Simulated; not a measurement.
# In3Rh3Dy3, PBE: a self-consistent calculation at fixed positions

Program: an electronic-structure code (development build), plane waves with its own PAW datasets. The cell matches entry 1524355 of the Crystallography Open Database, at 1.021 times its volume per atom.

## Input

Lengths are in Å, energies in eV and positions fractional. Keys for the starting density, mixing and convergence are left out.

```yaml
crystal:
  lattice:
    - [7.522957, 0.0, 0.0]
    - [-3.761479, 6.515072, 0.0]
    - [0.0, 0.0, 3.908514]
  atoms:
    - { symbol: In, position: [0.245, 0.0, 0.0] }
    - { symbol: In, position: [0.755, 0.755, 0.0] }
    - { symbol: In, position: [0.0, 0.245, 0.0] }
    - { symbol: Rh, position: [0.0, 0.0, 0.5] }
    - { symbol: Rh, position: [0.3333, 0.6667, 0.0] }
    - { symbol: Rh, position: [0.6667, 0.3333, 0.0] }
    - { symbol: Dy, position: [0.585, 0.0, 0.5] }
    - { symbol: Dy, position: [0.415, 0.415, 0.5] }
    - { symbol: Dy, position: [0.0, 0.585, 0.5] }
kpoints:
  mp_grid: { grid: [3, 3, 5], shift: [0.0, 0.0, 0.0] }
magnetization:
  spin_polarized: false
scf:
  occupations: { method: fermi_dirac }
  lower_state_search: "off"
hamiltonian:
  pseudopotentials: { kind: paw }
  xc: pbe
basis:
  ecutwfc: 420
```

## Result

- Free energy: -67813.6860 eV per cell, -7534.8540 eV per atom (its zero depends on the PAW datasets)
- Energy extrapolated to zero smearing: -67812.5181 eV per cell
- Valence electrons: 150
- k-points at the start of the run: 12
- Spin: not polarised

Electrons near each atom are the smooth valence density's integral over a sphere (radii in Å: In 1.40, Rh 1.40, Dy 1.40). The spheres may overlap, only waves up to 11 Å⁻¹ are summed, and the values aren't ionic charges.

| Atom | Electrons |
|---|---|
| In 1 | 11.63 |
| In 2 | 11.63 |
| In 3 | 11.63 |
| Rh 4 | 16.43 |
| Rh 5 | 16.23 |
| Rh 6 | 16.23 |
| Dy 7 | 17.92 |
| Dy 8 | 17.92 |
| Dy 9 | 17.92 |

Long-wave Fourier components of the smooth valence density, as its integral over the cell times exp(-iG·r), in electrons:

| h k l | d, Å | Re | Im |
|---|---|---|---|
| 1 -1 0 | 6.515 | -0.76 | 0.00 |
| 1 0 0 | 6.515 | -0.75 | 0.00 |
| 0 1 0 | 6.515 | -0.75 | 0.00 |
| 0 0 1 | 3.909 | -4.06 | 0.00 |
| 2 -1 0 | 3.761 | 11.4 | -10.2 |
| 1 -2 0 | 3.761 | 11.4 | 10.2 |
| 1 1 0 | 3.761 | 11.4 | 10.2 |
| 1 -1 1 | 3.352 | -4.88 | 0.00 |
| 1 -1 -1 | 3.352 | -4.88 | 0.00 |
| 0 1 1 | 3.352 | -4.87 | 0.00 |
| 0 1 -1 | 3.352 | -4.87 | 0.00 |
| 1 0 1 | 3.352 | -4.87 | 0.00 |
| 1 0 -1 | 3.352 | -4.87 | 0.00 |
| 2 -2 0 | 3.257 | 18.2 | 0.00 |

This state isn't known to be the ground state.
